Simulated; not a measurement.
# Te2NiAg, a composed functional: a self-consistent calculation at fixed positions

Program: an electronic-structure code (development build), plane waves with its own PAW datasets. The cell is a known structure type with other elements put in, then strained and with its atoms displaced. It was generated, and needn't be a real material.

## Input

Lengths are in Å, energies in eV and positions fractional. Keys for the starting density, mixing and convergence are left out.

```yaml
crystal:
  lattice:
    - [3.11258, 0.000675, -0.000599]
    - [0.000876, 4.04301, -4.1e-05]
    - [-0.00132, -7.0e-05, 6.859424]
  atoms:
    - { symbol: Te, position: [0.477065, 0.539878, 0.766793] }
    - { symbol: Ni, position: [0.506713, 0.071202, 0.578482] }
    - { symbol: Ag, position: [0.979543, 0.567269, 0.47085] }
    - { symbol: Te, position: [0.897055, 0.031115, 0.211082] }
kpoints:
  mp_grid: { grid: [6, 5, 3], shift: [0.5, 0.5, 0.5] }
magnetization:
  spin_polarized: false
scf:
  occupations: { method: fermi_dirac }
  lower_state_search: "off"
hamiltonian:
  pseudopotentials: { kind: paw }
  xc:
    exchange: { pbe: { weight: 1.0, kappa: 1.186, mu: 0.2747 } }
    correlation: { pbe: { weight: 1.0, beta: 0.05 } }
basis:
  ecutwfc: 420
```

## Result

- Free energy: -27604.2759 eV per cell, -6901.0690 eV per atom (its zero depends on the PAW datasets)
- Energy extrapolated to zero smearing: -27604.2231 eV per cell
- Valence electrons: 69
- k-points at the start of the run: 45
- Spin: not polarised

Electrons near each atom are the smooth valence density's integral over a sphere (radii in Å: Te 1.40, Ni 1.38, Ag 1.40). The spheres may overlap, only waves up to 11 Å⁻¹ are summed, and the values aren't ionic charges.

| Atom | Electrons |
|---|---|
| Te 1 | 14.38 |
| Ni 2 | 17.88 |
| Ag 3 | 18.50 |
| Te 4 | 14.12 |

Long-wave Fourier components of the smooth valence density, as its integral over the cell times exp(-iG·r), in electrons:

| h k l | d, Å | Re | Im |
|---|---|---|---|
| 0 0 1 | 6.859 | -27.1 | 5.19 |
| 0 1 0 | 4.043 | 0.33 | 0.12 |
| 0 1 -1 | 3.483 | 2.87 | 11.4 |
| 0 1 1 | 3.483 | 1.77 | -11.9 |
| 0 0 2 | 3.430 | 1.40 | -9.88 |
| 1 0 0 | 3.113 | -2.90 | 6.69 |
| 1 0 -1 | 2.835 | -5.83 | 23.3 |
| 1 0 1 | 2.834 | 7.17 | -25.0 |
| 0 1 -2 | 2.615 | 4.78 | 19.4 |
| 0 1 2 | 2.615 | -10.1 | -18.0 |
| 1 1 0 | 2.467 | -6.35 | 11.4 |
| 1 -1 0 | 2.466 | -8.04 | -1.69 |
| 1 1 -1 | 2.321 | 19.2 | -4.74 |
| 1 1 1 | 2.321 | 22.6 | -9.39 |

This state isn't known to be the ground state.
